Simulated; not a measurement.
# Al2Th, r2SCAN: a self-consistent calculation at fixed positions

Program: an electronic-structure code (development build), plane waves with its own PAW datasets. The cell matches entry 2310353 of the Crystallography Open Database, at 1.047 times its volume per atom.

## Input

Lengths are in Å, energies in eV and positions fractional. Keys for the starting density, mixing and convergence are left out.

```yaml
crystal:
  lattice:
    - [4.455319, 0.0, 0.0]
    - [-2.22766, 3.85842, 0.0]
    - [0.0, 0.0, 4.225852]
  atoms:
    - { symbol: Al, position: [0.3333, 0.6667, 0.5] }
    - { symbol: Al, position: [0.6666, 0.3333, 0.5] }
    - { symbol: Th, position: [0.0, 0.0, 0.0] }
kpoints:
  mp_grid: { grid: [5, 5, 4], shift: [0.0, 0.0, 0.5] }
magnetization:
  spin_polarized: false
scf:
  occupations: { method: fermi_dirac }
  lower_state_search: "off"
hamiltonian:
  pseudopotentials: { kind: paw }
  xc: r2scan
basis:
  ecutwfc: 500
```

## Result

- Free energy: -14326.8859 eV per cell, -4775.6286 eV per atom (its zero depends on the PAW datasets)
- Energy extrapolated to zero smearing: -14326.8680 eV per cell
- Valence electrons: 18
- k-points at the start of the run: 18
- Spin: not polarised

Electrons near each atom are the smooth valence density's integral over a sphere (radii in Å: Al 1.40, Th 1.40). The spheres may overlap, only waves up to 11 Å⁻¹ are summed, and the values aren't ionic charges.

| Atom | Electrons |
|---|---|
| Al 1 | 2.19 |
| Al 2 | 2.19 |
| Th 3 | 8.42 |

Long-wave Fourier components of the smooth valence density, as its integral over the cell times exp(-iG·r), in electrons:

| h k l | d, Å | Re | Im |
|---|---|---|---|
| 0 0 1 | 4.226 | 3.77 | 0.00 |
| 0 1 0 | 3.858 | 4.55 | 0.00 |
| 1 -1 0 | 3.858 | 4.55 | 0.00 |
| 1 0 0 | 3.858 | 4.55 | 0.00 |
| 0 1 1 | 2.849 | 3.64 | 0.00 |
| 0 1 -1 | 2.849 | 3.64 | 0.00 |
| 1 -1 1 | 2.849 | 3.64 | 0.00 |
| 1 -1 -1 | 2.849 | 3.64 | 0.00 |
| 1 0 1 | 2.849 | 3.64 | 0.00 |
| 1 0 -1 | 2.849 | 3.64 | 0.00 |
| 1 -2 0 | 2.228 | 1.52 | 0.00 |
| 1 1 0 | 2.228 | 1.52 | 0.00 |
| 2 -1 0 | 2.228 | 1.52 | 0.00 |
| 0 0 2 | 2.113 | 1.16 | 0.00 |

This state isn't known to be the ground state.
